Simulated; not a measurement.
# Ce4As4Rh4, PBE: a self-consistent calculation at fixed positions

Program: an electronic-structure code (development build), plane waves with its own PAW datasets. The cell is disordered. It was generated, and needn't be a real material.

## Input

Lengths are in Å, energies in eV and positions fractional. Keys for the starting density, mixing and convergence are left out.

```yaml
crystal:
  lattice:
    - [5.636806, 0.337826, 0.725179]
    - [1.044712, 7.15313, -0.825548]
    - [-0.142288, 0.886432, 6.293706]
  atoms:
    - { symbol: Ce, position: [0.13379, 0.969393, 0.362834] }
    - { symbol: Ce, position: [0.615412, 0.903675, 0.618631] }
    - { symbol: Ce, position: [0.233928, 0.675812, 0.90053] }
    - { symbol: Ce, position: [0.491211, 0.558396, 0.340447] }
    - { symbol: As, position: [0.502828, 0.29163, 0.017064] }
    - { symbol: As, position: [0.273214, 0.071174, 0.945397] }
    - { symbol: As, position: [0.013969, 0.613978, 0.536536] }
    - { symbol: As, position: [0.682554, 0.178787, 0.314481] }
    - { symbol: Rh, position: [0.19698, 0.305469, 0.665242] }
    - { symbol: Rh, position: [0.943943, 0.380036, 0.060318] }
    - { symbol: Rh, position: [0.722607, 0.813108, 0.055398] }
    - { symbol: Rh, position: [0.732684, 0.418236, 0.715308] }
kpoints:
  mp_grid: { grid: [3, 3, 3], shift: [0.0, 0.5, 0.0] }
magnetization:
  spin_polarized: false
scf:
  occupations: { method: fermi_dirac }
  lower_state_search: "off"
hamiltonian:
  pseudopotentials: { kind: paw }
  xc: pbe
basis:
  ecutwfc: 420
```

## Result

- Free energy: -71341.2774 eV per cell, -5945.1064 eV per atom (its zero depends on the PAW datasets)
- Energy extrapolated to zero smearing: -71340.8881 eV per cell
- Valence electrons: 176
- k-points at the start of the run: 14
- Spin: not polarised

Electrons near each atom are the smooth valence density's integral over a sphere (radii in Å: Ce 1.40, As 1.40, Rh 1.40). The spheres may overlap, only waves up to 11 Å⁻¹ are summed, and the values aren't ionic charges.

| Atom | Electrons |
|---|---|
| Ce 1 | 9.47 |
| Ce 2 | 9.54 |
| Ce 3 | 9.45 |
| Ce 4 | 9.56 |
| As 5 | 14.43 |
| As 6 | 14.42 |
| As 7 | 14.39 |
| As 8 | 14.34 |
| Rh 9 | 16.29 |
| Rh 10 | 16.17 |
| Rh 11 | 16.04 |
| Rh 12 | 16.27 |

Long-wave Fourier components of the smooth valence density, as its integral over the cell times exp(-iG·r), in electrons:

| h k l | d, Å | Re | Im |
|---|---|---|---|
| 0 1 0 | 7.149 | -15.7 | -21.3 |
| 0 0 1 | 6.317 | 14.6 | 7.71 |
| 1 0 0 | 5.560 | -1.39 | 8.49 |
| 1 1 0 | 4.844 | -17.3 | -2.38 |
| 0 1 1 | 4.735 | 10.0 | -23.7 |
| 0 1 -1 | 4.732 | 2.95 | 5.08 |
| 1 0 1 | 4.422 | 4.80 | 5.96 |
| 1 -1 0 | 4.042 | -9.27 | -15.0 |
| 1 1 1 | 4.037 | 2.34 | -29.2 |
| 1 0 -1 | 3.963 | -25.1 | -5.01 |
| 1 1 -1 | 3.677 | -17.7 | 8.50 |
| 0 2 0 | 3.575 | -10.5 | 15.3 |
| 1 -1 1 | 3.535 | 11.8 | -3.70 |
| 1 2 0 | 3.297 | -14.2 | -5.85 |

This state isn't known to be the ground state.
